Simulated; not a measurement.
# Fe7Al7, a composed functional: a self-consistent calculation at fixed positions

Program: an electronic-structure code (development build), plane waves with its own PAW datasets. The cell is a slab in vacuum. It was generated, and needn't be a real material.

## Input

Lengths are in Å, energies in eV and positions fractional. Keys for the starting density, mixing and convergence are left out.

```yaml
crystal:
  lattice:
    - [2.913983, 0.0, 0.0]
    - [-0.032523, 3.061007, 0.0]
    - [0.0, 0.0, 35.03426458]
  atoms:
    - { symbol: Fe, position: [0.519316, 0.538357, 0.27500003] }
    - { symbol: Fe, position: [0.492769, 0.46257, 0.35690828] }
    - { symbol: Fe, position: [0.674003, 0.379934, 0.43254642] }
    - { symbol: Fe, position: [0.849464, 0.503082, 0.51568616] }
    - { symbol: Fe, position: [0.882725, 0.390375, 0.59514594] }
    - { symbol: Fe, position: [0.969011, 0.424711, 0.67749375] }
    - { symbol: Fe, position: [0.087108, 0.324664, 0.75738038] }
    - { symbol: Al, position: [0.034318, 0.982032, 0.24261962] }
    - { symbol: Al, position: [0.027202, 0.898073, 0.32228647] }
    - { symbol: Al, position: [0.086047, 0.017219, 0.39434818] }
    - { symbol: Al, position: [0.308382, 0.909087, 0.474767] }
    - { symbol: Al, position: [0.362227, 0.90321, 0.55389348] }
    - { symbol: Al, position: [0.516062, 0.852524, 0.63449485] }
    - { symbol: Al, position: [0.422379, 0.842951, 0.70558299] }
kpoints:
  mp_grid: { grid: [6, 6, 1], shift: [0.5, 0.0, 0.0] }
magnetization:
  spin_polarized: false
scf:
  occupations: { method: cold, width: 0.2069 }
  lower_state_search: "off"
hamiltonian:
  pseudopotentials: { kind: paw }
  xc: { exchange: rpw86, correlation: lda }
efield:
  axis: 3
  dipole_correction: true
basis:
  ecutwfc: 420
```

## Result

- Free energy: -35661.4598 eV per cell, -2547.2471 eV per atom (its zero depends on the PAW datasets)
- Energy extrapolated to zero smearing: -35661.4954 eV per cell
- Valence electrons: 133
- k-points at the start of the run: 18
- Spin: not polarised

Electrons near each atom are the smooth valence density's integral over a sphere (radii in Å: Fe 1.40, Al 1.40). The spheres may overlap, only waves up to 11 Å⁻¹ are summed, and the values aren't ionic charges.

| Atom | Electrons |
|---|---|
| Fe 1 | 16.04 |
| Fe 2 | 16.23 |
| Fe 3 | 16.08 |
| Fe 4 | 16.04 |
| Fe 5 | 15.99 |
| Fe 6 | 16.26 |
| Fe 7 | 15.23 |
| Al 8 | 2.38 |
| Al 9 | 2.68 |
| Al 10 | 2.93 |
| Al 11 | 2.57 |
| Al 12 | 2.63 |
| Al 13 | 2.66 |
| Al 14 | 2.90 |

Long-wave Fourier components of the smooth valence density, as its integral over the cell times exp(-iG·r), in electrons:

| h k l | d, Å | Re | Im |
|---|---|---|---|
| 0 0 1 | 35.034 | -74.3 | 4.14 |
| 0 0 2 | 17.517 | -14.0 | 2.84 |
| 0 0 3 | 11.678 | 22.0 | -4.98 |
| 0 0 4 | 8.759 | 11.7 | -3.78 |
| 0 0 5 | 7.007 | -7.45 | 4.08 |
| 0 0 6 | 5.839 | -13.3 | 3.51 |
| 0 0 7 | 5.005 | 3.50 | 2.77 |
| 0 0 8 | 4.379 | 11.1 | -11.8 |
| 0 0 9 | 3.893 | 0.18 | -3.33 |
| 0 0 10 | 3.503 | -7.89 | 16.9 |
| 0 0 11 | 3.185 | -11.0 | 15.6 |
| 0 1 0 | 3.061 | -64.3 | -28.5 |
| 0 1 1 | 3.049 | 53.9 | 17.2 |
| 0 1 -1 | 3.049 | 22.0 | 12.9 |

This state isn't known to be the ground state.
